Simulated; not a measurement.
# TiK2F6, r2SCAN: a self-consistent calculation at fixed positions

Program: an electronic-structure code (development build), plane waves with its own PAW datasets. The cell is a known structure type with other elements put in, then strained and with its atoms displaced. It was generated, and needn't be a real material.

## Input

Lengths are in Å, energies in eV and positions fractional. Keys for the starting density, mixing and convergence are left out.

```yaml
crystal:
  lattice:
    - [6.06666, -0.000221, 0.104038]
    - [-3.033522, 5.308895, -0.001708]
    - [0.083793, 0.04679, 4.862524]
  atoms:
    - { symbol: Ti, position: [0.994179, 0.988793, 0.994991] }
    - { symbol: K, position: [0.669647, 0.333262, 0.315114] }
    - { symbol: K, position: [0.334847, 0.657806, 0.695854] }
    - { symbol: F, position: [0.145705, 0.858123, 0.197244] }
    - { symbol: F, position: [0.13523, 0.285817, 0.202916] }
    - { symbol: F, position: [0.707824, 0.860955, 0.214585] }
    - { symbol: F, position: [0.855052, 0.139758, 0.796964] }
    - { symbol: F, position: [0.298153, 0.155334, 0.784617] }
    - { symbol: F, position: [0.849195, 0.709497, 0.792907] }
kpoints:
  mp_grid: { grid: [4, 4, 4], shift: [0.5, 0.0, 0.5] }
magnetization:
  spin_polarized: true
scf:
  occupations: { method: fermi_dirac, width: 0.1256 }
hamiltonian:
  pseudopotentials: { kind: paw }
  xc: r2scan
basis:
  ecutwfc: 500
```

## Result

- Free energy: -10461.5766 eV per cell, -1162.3974 eV per atom (its zero depends on the PAW datasets)
- Energy extrapolated to zero smearing: -10461.5766 eV per cell
- Valence electrons: 72
- k-points at the start of the run: 32
- Spin: collinear, with every site's spin moment under 0.01 μB

Electrons near each atom are the smooth valence density's integral over a sphere (radii in Å: Ti 1.40, K 1.40, F 0.96). The spheres may overlap, only waves up to 11 Å⁻¹ are summed, and the values aren't ionic charges.

| Atom | Electrons |
|---|---|
| Ti 1 | 12.99 |
| K 2 | 7.77 |
| K 3 | 7.77 |
| F 4 | 6.77 |
| F 5 | 6.75 |
| F 6 | 6.77 |
| F 7 | 6.77 |
| F 8 | 6.75 |
| F 9 | 6.78 |

Long-wave Fourier components of the smooth valence density, as its integral over the cell times exp(-iG·r), in electrons:

| h k l | d, Å | Re | Im |
|---|---|---|---|
| 0 1 0 | 5.308 | 15.3 | -0.01 |
| 1 -1 0 | 5.267 | 15.8 | 0.57 |
| 1 0 0 | 5.264 | 15.1 | 0.86 |
| 0 0 1 | 4.860 | 14.7 | 0.58 |
| 1 0 1 | 3.643 | 16.3 | -0.76 |
| 0 1 1 | 3.619 | 11.0 | 0.29 |
| 1 -1 1 | 3.608 | 10.7 | 1.35 |
| 0 1 -1 | 3.551 | 15.3 | 1.49 |
| 1 -1 -1 | 3.536 | 14.6 | -1.24 |
| 1 0 -1 | 3.503 | 11.0 | 0.33 |
| 1 -2 0 | 3.057 | 8.24 | -0.57 |
| 1 1 0 | 3.056 | 7.96 | 1.04 |
| 2 -1 0 | 3.032 | 7.83 | 0.35 |
| 0 2 0 | 2.654 | -11.7 | 0.68 |

This state isn't known to be the ground state.
